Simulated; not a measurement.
# Ir3Ti, r2SCAN: a self-consistent calculation at fixed positions

Program: an electronic-structure code (development build), plane waves with its own PAW datasets. The cell is a known structure type with other elements put in, at an estimated volume. It was generated, and needn't be a real material.

## Input

Lengths are in Å, energies in eV and positions fractional. Keys for the starting density, mixing and convergence are left out.

```yaml
crystal:
  lattice:
    - [3.876041, 0.0, 0.0]
    - [0.0, 3.876041, 0.0]
    - [0.0, 0.0, 3.876041]
  atoms:
    - { symbol: Ir, position: [0.0, 0.5, 0.5] }
    - { symbol: Ir, position: [0.5, 0.0, 0.5] }
    - { symbol: Ir, position: [0.5, 0.5, 0.0] }
    - { symbol: Ti, position: [0.0, 0.0, 0.0] }
kpoints:
  mp_grid: { grid: [5, 5, 5], shift: [0.5, 0.5, 0.5] }
magnetization:
  spin_polarized: false
scf:
  occupations: { method: fermi_dirac }
  lower_state_search: "off"
hamiltonian:
  pseudopotentials: { kind: paw }
  xc: r2scan
basis:
  ecutwfc: 500
```

## Result

- Free energy: -38353.6627 eV per cell, -9588.4157 eV per atom (its zero depends on the PAW datasets)
- Energy extrapolated to zero smearing: -38353.6051 eV per cell
- Valence electrons: 63
- k-points at the start of the run: 10
- Spin: not polarised

Electrons near each atom are the smooth valence density's integral over a sphere (radii in Å: Ir 1.40, Ti 1.40). The spheres may overlap, only waves up to 11 Å⁻¹ are summed, and the values aren't ionic charges.

| Atom | Electrons |
|---|---|
| Ir 1 | 16.18 |
| Ir 2 | 16.18 |
| Ir 3 | 16.18 |
| Ti 4 | 11.16 |

Long-wave Fourier components of the smooth valence density, as its integral over the cell times exp(-iG·r), in electrons:

| h k l | d, Å | Re | Im |
|---|---|---|---|
| 0 0 1 | 3.876 | -3.52 | 0.00 |
| 0 1 0 | 3.876 | -3.52 | 0.00 |
| 1 0 0 | 3.876 | -3.52 | 0.00 |
| 0 1 1 | 2.741 | -2.34 | 0.00 |
| 0 1 -1 | 2.741 | -2.34 | 0.00 |
| 1 0 1 | 2.741 | -2.34 | 0.00 |
| 1 0 -1 | 2.741 | -2.34 | 0.00 |
| 1 1 0 | 2.741 | -2.34 | 0.00 |
| 1 -1 0 | 2.741 | -2.34 | 0.00 |
| 1 1 1 | 2.238 | 26.0 | 0.00 |
| 1 1 -1 | 2.238 | 26.0 | 0.00 |
| 1 -1 1 | 2.238 | 26.0 | 0.00 |
| 1 -1 -1 | 2.238 | 26.0 | 0.00 |
| 0 0 2 | 1.938 | 20.6 | 0.00 |

This state isn't known to be the ground state.
